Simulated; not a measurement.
# Cs2PbCl6, PBEsol: a self-consistent calculation at fixed positions

Program: an electronic-structure code (development build), plane waves with its own PAW datasets. The cell matches entry 1010403 of the Crystallography Open Database, at 1.000 times its volume per atom.

## Input

Lengths are in Å, energies in eV and positions fractional. Keys for the starting density, mixing and convergence are left out.

```yaml
crystal:
  lattice:
    - [0.0, 5.20741003, 5.20741003]
    - [5.20741003, 0.0, 5.20741003]
    - [5.20741003, 5.20741003, 0.0]
  atoms:
    - { symbol: Cs, position: [0.25, 0.25, 0.25] }
    - { symbol: Cs, position: [0.75, 0.75, 0.75] }
    - { symbol: Pb, position: [0.0, 0.0, 0.0] }
    - { symbol: Cl, position: [0.76, 0.24, 0.24] }
    - { symbol: Cl, position: [0.24, 0.76, 0.24] }
    - { symbol: Cl, position: [0.24, 0.76, 0.76] }
    - { symbol: Cl, position: [0.76, 0.24, 0.76] }
    - { symbol: Cl, position: [0.24, 0.24, 0.76] }
    - { symbol: Cl, position: [0.76, 0.76, 0.24] }
kpoints:
  mp_grid: { grid: [3, 3, 3], shift: [0.0, 0.0, 0.0] }
magnetization:
  spin_polarized: false
scf:
  occupations: { method: fermi_dirac }
  lower_state_search: "off"
hamiltonian:
  pseudopotentials: { kind: paw }
  xc: pbesol
basis:
  ecutwfc: 420
```

## Result

- Free energy: -29303.4926 eV per cell, -3255.9436 eV per atom (its zero depends on the PAW datasets)
- Energy extrapolated to zero smearing: -29303.4926 eV per cell
- Valence electrons: 74
- k-points at the start of the run: 4
- Spin: not polarised

Electrons near each atom are the smooth valence density's integral over a sphere (radii in Å: Cs 1.40, Pb 1.40, Cl 1.28). The spheres may overlap, only waves up to 11 Å⁻¹ are summed, and the values aren't ionic charges.

| Atom | Electrons |
|---|---|
| Cs 1 | 6.68 |
| Cs 2 | 6.68 |
| Pb 3 | 12.08 |
| Cl 4 | 6.18 |
| Cl 5 | 6.18 |
| Cl 6 | 6.18 |
| Cl 7 | 6.18 |
| Cl 8 | 6.18 |
| Cl 9 | 6.18 |

Long-wave Fourier components of the smooth valence density, as its integral over the cell times exp(-iG·r), in electrons:

| h k l | d, Å | Re | Im |
|---|---|---|---|
| 0 0 1 | 6.013 | 13.7 | 0.00 |
| 0 1 0 | 6.013 | 13.7 | 0.00 |
| 1 0 0 | 6.013 | 13.7 | 0.00 |
| 1 1 1 | 6.013 | 13.7 | 0.00 |
| 0 1 1 | 5.207 | 10.2 | 0.00 |
| 1 0 1 | 5.207 | 10.2 | 0.00 |
| 1 1 0 | 5.207 | 10.2 | 0.00 |
| 0 1 -1 | 3.682 | 8.40 | 0.00 |
| 1 0 -1 | 3.682 | 8.40 | 0.00 |
| 1 1 2 | 3.682 | 8.40 | 0.00 |
| 1 2 1 | 3.682 | 8.40 | 0.00 |
| 1 -1 0 | 3.682 | 8.40 | 0.00 |
| 2 1 1 | 3.682 | 8.40 | 0.00 |
| 0 1 2 | 3.140 | 7.24 | 0.00 |

This state isn't known to be the ground state.
